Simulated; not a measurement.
# O6TlCs3, LDA: a self-consistent calculation at fixed positions

Program: an electronic-structure code (development build), plane waves with its own PAW datasets. The cell is a slab in vacuum. It was generated, and needn't be a real material.

## Input

Lengths are in Å, energies in eV and positions fractional. Keys for the starting density, mixing and convergence are left out.

```yaml
crystal:
  lattice:
    - [6.588698, 0.0, 0.0]
    - [3.162494, 5.719989, 0.0]
    - [0.0, 0.0, 19.87540811]
  atoms:
    - { symbol: O, position: [0.260981, 0.963372, 0.3971647] }
    - { symbol: O, position: [0.859329, 0.159499, 0.47623992] }
    - { symbol: O, position: [0.675842, 0.960106, 0.39860568] }
    - { symbol: O, position: [0.723026, 0.457516, 0.5868391] }
    - { symbol: Tl, position: [0.994916, 0.952413, 0.39080886] }
    - { symbol: O, position: [0.121723, 0.658278, 0.4557424] }
    - { symbol: O, position: [0.497864, 0.90223, 0.60919114] }
    - { symbol: Cs, position: [0.31017, 0.308774, 0.52775181] }
    - { symbol: Cs, position: [0.971345, 0.96294, 0.59332669] }
    - { symbol: Cs, position: [0.673646, 0.612801, 0.460144] }
kpoints:
  mp_grid: { grid: [3, 3, 1], shift: [0.0, 0.5, 0.0] }
magnetization:
  spin_polarized: false
scf:
  occupations: { method: fermi_dirac }
hamiltonian:
  pseudopotentials: { kind: paw }
  xc: lda
basis:
  ecutwfc: 420
```

## Result

- Free energy: -30974.8412 eV per cell, -3097.4841 eV per atom (its zero depends on the PAW datasets)
- Energy extrapolated to zero smearing: -30974.5635 eV per cell
- Valence electrons: 76
- k-points at the start of the run: 5
- Spin: not polarised

Electrons near each atom are the smooth valence density's integral over a sphere (radii in Å: O 0.95, Tl 1.40, Cs 1.40). The spheres may overlap, only waves up to 11 Å⁻¹ are summed, and the values aren't ionic charges.

| Atom | Electrons |
|---|---|
| O 1 | 5.56 |
| O 2 | 5.43 |
| O 3 | 5.35 |
| O 4 | 5.21 |
| Tl 5 | 11.94 |
| O 6 | 5.42 |
| O 7 | 5.19 |
| Cs 8 | 6.67 |
| Cs 9 | 6.69 |
| Cs 10 | 6.68 |

Long-wave Fourier components of the smooth valence density, as its integral over the cell times exp(-iG·r), in electrons:

| h k l | d, Å | Re | Im |
|---|---|---|---|
| 0 0 1 | 19.875 | -65.2 | -6.70 |
| 0 0 2 | 9.938 | 37.9 | 10.7 |
| 0 0 3 | 6.625 | -6.63 | -11.0 |
| 1 0 0 | 5.766 | 9.41 | 6.56 |
| 0 1 0 | 5.720 | 19.1 | 7.27 |
| 1 1 0 | 5.652 | 11.1 | -0.88 |
| 1 0 1 | 5.538 | -9.68 | -12.4 |
| 1 0 -1 | 5.538 | -6.14 | 1.14 |
| 0 1 1 | 5.497 | -9.52 | -13.2 |
| 0 1 -1 | 5.497 | -17.5 | 3.09 |
| 1 1 1 | 5.437 | -5.24 | -4.14 |
| 1 1 -1 | 5.437 | -13.0 | 4.83 |
| 1 0 2 | 4.987 | 6.80 | 13.6 |
| 1 0 -2 | 4.987 | 1.76 | -7.24 |

This state isn't known to be the ground state.
